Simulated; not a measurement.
# Cl8Tl2PdHg2Sb, PBE: a self-consistent calculation at fixed positions

Program: an electronic-structure code (development build), plane waves with its own PAW datasets. The cell is a crystal's, with a point defect. It was generated, and needn't be a real material.

## Input

Lengths are in Å, energies in eV and positions fractional. Keys for the starting density, mixing and convergence are left out.

```yaml
crystal:
  lattice:
    - [5.801753, 3.494287, -0.021832]
    - [5.81072, -3.509426, -0.027589]
    - [3.33872, -0.012175, -9.484077]
  atoms:
    - { symbol: Cl, position: [0.908777, 0.902113, 0.704938] }
    - { symbol: Cl, position: [0.065317, 0.081192, 0.300065] }
    - { symbol: Tl, position: [0.36568, 0.400361, 0.846991] }
    - { symbol: Tl, position: [0.611991, 0.598917, 0.152486] }
    - { symbol: Pd, position: [0.001619, 0.999384, 0.009556] }
    - { symbol: Cl, position: [0.366728, 0.34106, 0.486557] }
    - { symbol: Cl, position: [0.616516, 0.675377, 0.515232] }
    - { symbol: Hg, position: [0.115895, 0.140556, 0.584813] }
    - { symbol: Hg, position: [0.882947, 0.842394, 0.396198] }
    - { symbol: Cl, position: [0.903059, 0.379213, 0.866324] }
    - { symbol: Cl, position: [0.630993, 0.105626, 0.126369] }
    - { symbol: Cl, position: [0.069556, 0.620965, 0.13772] }
    - { symbol: Cl, position: [0.386337, 0.900148, 0.853191] }
    - { symbol: Sb, position: [0.675358, 0.263761, 0.506416] }
kpoints:
  mp_grid: { grid: [3, 3, 2], shift: [0.5, 0.0, 0.5] }
magnetization:
  spin_polarized: false
scf:
  occupations: { method: gaussian, width: 0.1135 }
  lower_state_search: "off"
hamiltonian:
  pseudopotentials: { kind: paw }
  xc: pbe
basis:
  ecutwfc: 420
```

## Result

- Free energy: -72611.4560 eV per cell, -5186.5326 eV per atom (its zero depends on the PAW datasets)
- Energy extrapolated to zero smearing: -72611.4405 eV per cell
- Valence electrons: 155
- k-points at the start of the run: 9
- Spin: not polarised

Electrons near each atom are the smooth valence density's integral over a sphere (radii in Å: Cl 1.28, Tl 1.40, Pd 1.40, Hg 1.40, Sb 1.40). The spheres may overlap, only waves up to 11 Å⁻¹ are summed, and the values aren't ionic charges.

| Atom | Electrons |
|---|---|
| Cl 1 | 6.21 |
| Cl 2 | 6.25 |
| Tl 3 | 11.09 |
| Tl 4 | 11.09 |
| Pd 5 | 17.18 |
| Cl 6 | 6.66 |
| Cl 7 | 6.22 |
| Hg 8 | 18.61 |
| Hg 9 | 18.61 |
| Cl 10 | 6.15 |
| Cl 11 | 6.21 |
| Cl 12 | 6.18 |
| Cl 13 | 6.14 |
| Sb 14 | 13.56 |

Long-wave Fourier components of the smooth valence density, as its integral over the cell times exp(-iG·r), in electrons:

| h k l | d, Å | Re | Im |
|---|---|---|---|
| 0 0 1 | 9.470 | -14.0 | -1.62 |
| 0 1 0 | 5.903 | 23.2 | -10.8 |
| 1 0 0 | 5.893 | 24.7 | 12.0 |
| 1 1 1 | 5.625 | 17.3 | -4.57 |
| 0 1 1 | 5.479 | 13.1 | 10.6 |
| 1 1 0 | 5.469 | 24.8 | 4.95 |
| 1 0 1 | 5.463 | 17.6 | -12.5 |
| 0 0 2 | 4.735 | 30.4 | -1.34 |
| 1 0 -1 | 4.643 | -20.8 | -6.15 |
| 0 1 -1 | 4.643 | -24.7 | 11.6 |
| 1 1 2 | 4.382 | -6.12 | -3.99 |
| 1 1 -1 | 4.168 | -3.09 | -1.09 |
| 0 1 2 | 4.075 | 4.81 | -15.8 |
| 1 0 2 | 4.065 | 7.40 | 7.74 |

This state isn't known to be the ground state.
